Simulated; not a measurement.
# Ge4Fe4, PBE: a self-consistent calculation at fixed positions

Program: an electronic-structure code (development build), plane waves with its own PAW datasets. The cell is disordered. It was generated, and needn't be a real material.

## Input

Lengths are in Å, energies in eV and positions fractional. Keys for the starting density, mixing and convergence are left out.

```yaml
crystal:
  lattice:
    - [4.200967, 0.489618, 0.496782]
    - [-1.432178, 4.882274, -0.625326]
    - [0.494313, 0.726252, 4.96148]
  atoms:
    - { symbol: Ge, position: [0.418913, 0.318267, 0.525097] }
    - { symbol: Ge, position: [0.846578, 0.44763, 0.147958] }
    - { symbol: Ge, position: [0.184541, 0.926853, 0.3553] }
    - { symbol: Ge, position: [0.619246, 0.822144, 0.511974] }
    - { symbol: Fe, position: [0.937381, 0.513129, 0.615456] }
    - { symbol: Fe, position: [0.592511, 0.12091, 0.882331] }
    - { symbol: Fe, position: [0.027217, 0.877795, 0.92827] }
    - { symbol: Fe, position: [0.417359, 0.570069, 0.933346] }
kpoints:
  mp_grid: { grid: [5, 4, 4], shift: [0.0, 0.5, 0.5] }
magnetization:
  spin_polarized: false
scf:
  occupations: { method: fermi_dirac }
  lower_state_search: "off"
hamiltonian:
  pseudopotentials: { kind: paw }
  xc: pbe
basis:
  ecutwfc: 420
```

## Result

- Free energy: -35097.1386 eV per cell, -4387.1423 eV per atom (its zero depends on the PAW datasets)
- Energy extrapolated to zero smearing: -35096.9477 eV per cell
- Valence electrons: 120
- k-points at the start of the run: 40
- Spin: not polarised

Electrons near each atom are the smooth valence density's integral over a sphere (radii in Å: Ge 1.40, Fe 1.40). The spheres may overlap, only waves up to 11 Å⁻¹ are summed, and the values aren't ionic charges.

| Atom | Electrons |
|---|---|
| Ge 1 | 13.59 |
| Ge 2 | 13.45 |
| Ge 3 | 13.48 |
| Ge 4 | 13.52 |
| Fe 5 | 16.22 |
| Fe 6 | 16.03 |
| Fe 7 | 15.92 |
| Fe 8 | 16.02 |

Long-wave Fourier components of the smooth valence density, as its integral over the cell times exp(-iG·r), in electrons:

| h k l | d, Å | Re | Im |
|---|---|---|---|
| 0 1 0 | 5.040 | -6.79 | 8.52 |
| 0 0 1 | 4.903 | 1.42 | 14.3 |
| 1 0 0 | 4.076 | -4.38 | 4.61 |
| 0 1 1 | 3.572 | 2.65 | -2.02 |
| 1 0 1 | 3.563 | -2.20 | -5.75 |
| 1 -1 0 | 3.497 | -6.26 | -20.6 |
| 0 1 -1 | 3.459 | 0.81 | 3.32 |
| 1 -1 1 | 3.117 | -10.6 | 0.90 |
| 1 1 0 | 2.919 | 2.22 | 5.56 |
| 1 0 -1 | 2.830 | 6.56 | 10.3 |
| 1 1 1 | 2.739 | 6.50 | 4.71 |
| 1 -1 -1 | 2.637 | 3.23 | 2.09 |
| 0 2 0 | 2.520 | 18.5 | 16.0 |
| 0 0 2 | 2.452 | 27.0 | 11.5 |

This state isn't known to be the ground state.
